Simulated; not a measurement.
# La4CuLiO8, r2SCAN: a self-consistent calculation at fixed positions

Program: an electronic-structure code (development build), plane waves with its own PAW datasets. The cell is strained, with displaced atoms. It was generated, and needn't be a real material.

## Input

Lengths are in Å, energies in eV and positions fractional. Keys for the starting density, mixing and convergence are left out.

```yaml
crystal:
  lattice:
    - [-5.395285, -0.003427, -0.012546]
    - [-0.003426, -5.382736, -0.002601]
    - [0.017425, 2.694626, 6.732732]
  atoms:
    - { symbol: La, position: [0.008447, 0.371548, 0.72806] }
    - { symbol: La, position: [0.01928, 0.620666, 0.259861] }
    - { symbol: La, position: [0.507056, 0.834218, 0.681023] }
    - { symbol: La, position: [0.494297, 0.105155, 0.268407] }
    - { symbol: Cu, position: [0.995373, 0.024316, 0.016143] }
    - { symbol: Li, position: [0.503006, 0.493156, 0.993038] }
    - { symbol: O, position: [0.776917, 0.78407, 0.978162] }
    - { symbol: O, position: [0.268934, 0.227706, 0.010292] }
    - { symbol: O, position: [0.736652, 0.245674, 0.988399] }
    - { symbol: O, position: [0.228993, 0.778919, 0.980577] }
    - { symbol: O, position: [0.988147, 0.181393, 0.339606] }
    - { symbol: O, position: [0.985937, 0.809125, 0.624673] }
    - { symbol: O, position: [0.509853, 0.686795, 0.334659] }
    - { symbol: O, position: [0.494018, 0.298104, 0.656145] }
kpoints:
  mp_grid: { grid: [4, 4, 3], shift: [0.0, 0.0, 0.0] }
magnetization:
  spin_polarized: false
scf:
  occupations: { method: tetrahedron }
  lower_state_search: "off"
hamiltonian:
  pseudopotentials: { kind: paw }
  xc: r2scan
basis:
  ecutwfc: 500
```

## Result

- Free energy: -36463.2331 eV per cell, -2604.5166 eV per atom (its zero depends on the PAW datasets)
- Valence electrons: 114
- k-points at the start of the run: 26
- Spin: not polarised

Electrons near each atom are the smooth valence density's integral over a sphere (radii in Å: La 1.40, Cu 1.40, Li 1.40, O 0.95). The spheres may overlap, only waves up to 11 Å⁻¹ are summed, and the values aren't ionic charges.

| Atom | Electrons |
|---|---|
| La 1 | 8.07 |
| La 2 | 8.12 |
| La 3 | 8.12 |
| La 4 | 8.14 |
| Cu 5 | 20.45 |
| Li 6 | 3.71 |
| O 7 | 5.78 |
| O 8 | 5.71 |
| O 9 | 5.69 |
| O 10 | 5.74 |
| O 11 | 5.63 |
| O 12 | 5.63 |
| O 13 | 5.67 |
| O 14 | 5.62 |

Long-wave Fourier components of the smooth valence density, as the integral over the cell of the density times exp(-iG·r), in electrons:

| h k l | d, Å | Re | Im |
|---|---|---|---|
| 0 0 1 | 6.731 | 23.6 | -1.91 |
| 1 0 0 | 5.395 | 15.2 | 0.37 |
| 0 1 -1 | 5.000 | 16.1 | -1.58 |
| 0 1 0 | 4.996 | 17.1 | -1.39 |
| 1 0 -1 | 4.220 | 16.7 | 1.48 |
| 1 0 1 | 4.200 | 14.3 | -1.73 |
| 1 1 -1 | 3.672 | 17.3 | 1.59 |
| 1 -1 0 | 3.667 | 11.0 | 1.90 |
| 1 1 0 | 3.665 | 10.1 | -0.10 |
| 1 -1 1 | 3.662 | 15.7 | -0.95 |
| 0 1 -2 | 3.449 | 17.4 | 2.56 |
| 0 1 1 | 3.445 | 13.6 | -7.18 |
| 0 0 2 | 3.366 | 12.4 | -4.28 |
| 1 1 -2 | 2.912 | 12.5 | 0.98 |

This state isn't known to be the ground state.
